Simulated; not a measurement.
# CdK2, a composed functional: a self-consistent calculation at fixed positions

Program: an electronic-structure code (development build), plane waves with its own PAW datasets. The cell is a known structure type with other elements put in, at an estimated volume. It was generated, and needn't be a real material.

## Input

Lengths are in Å, energies in eV and positions fractional. Keys for the starting density, mixing and convergence are left out.

```yaml
crystal:
  lattice:
    - [0.0, 4.315899, 0.0]
    - [4.315899, 0.0, 0.0]
    - [2.15795, 2.15795, -7.678098]
  atoms:
    - { symbol: Cd, position: [0.0, 0.0, 0.0] }
    - { symbol: K, position: [0.37, 0.37, 0.26] }
    - { symbol: K, position: [0.63, 0.63, 0.74] }
kpoints:
  mp_grid: { grid: [3, 3, 1], shift: [0, 0, 0] }
magnetization:
  spin_polarized: false
scf:
  occupations: { method: fermi_dirac }
hamiltonian:
  pseudopotentials: { kind: paw }
  xc: { exchange: pbesol, correlation: pbesol, exx: { coeff: 0.073 } }
basis:
  ecutwfc: 420
```

## Result

The hybrid ran on the mesh above. Its free energy and density were then corrected to a 4×4×3 mesh, by adding the change that a PBEsol run showed between the two meshes.

- Free energy: -11226.9280 eV per cell, -3742.3093 eV per atom (its zero depends on the PAW datasets)
- Valence electrons: 38
- k-points at the start of the run: 4
- Spin: not polarised

Electrons near each atom are the smooth valence density's integral over a sphere (radii in Å: Cd 1.40, K 1.40). The spheres may overlap, only waves up to 11 Å⁻¹ are summed, and the values aren't ionic charges.

| Atom | Electrons |
|---|---|
| Cd 1 | 18.63 |
| K 2 | 7.82 |
| K 3 | 7.82 |

Long-wave Fourier components of the smooth valence density, as its integral over the cell times exp(-iG·r), in electrons:

| h k l | d, Å | Re | Im |
|---|---|---|---|
| 0 0 1 | 7.678 | 17.7 | 0.00 |
| 0 1 0 | 4.155 | 7.37 | 0.00 |
| 0 1 1 | 4.155 | 7.37 | 0.00 |
| 1 0 0 | 4.155 | 7.37 | 0.00 |
| 1 0 1 | 4.155 | 7.37 | 0.00 |
| 0 0 2 | 3.839 | 3.48 | 0.00 |
| 0 1 -1 | 3.300 | 22.6 | 0.00 |
| 1 0 2 | 3.300 | 22.6 | 0.00 |
| 1 0 -1 | 3.300 | 22.6 | 0.00 |
| 0 1 2 | 3.300 | 22.6 | 0.00 |
| 1 -1 0 | 3.052 | 23.8 | 0.00 |
| 1 1 1 | 3.052 | 23.8 | 0.00 |
| 1 -1 1 | 2.836 | 12.2 | 0.00 |
| 1 -1 -1 | 2.836 | 12.2 | 0.00 |

This state isn't known to be the ground state.
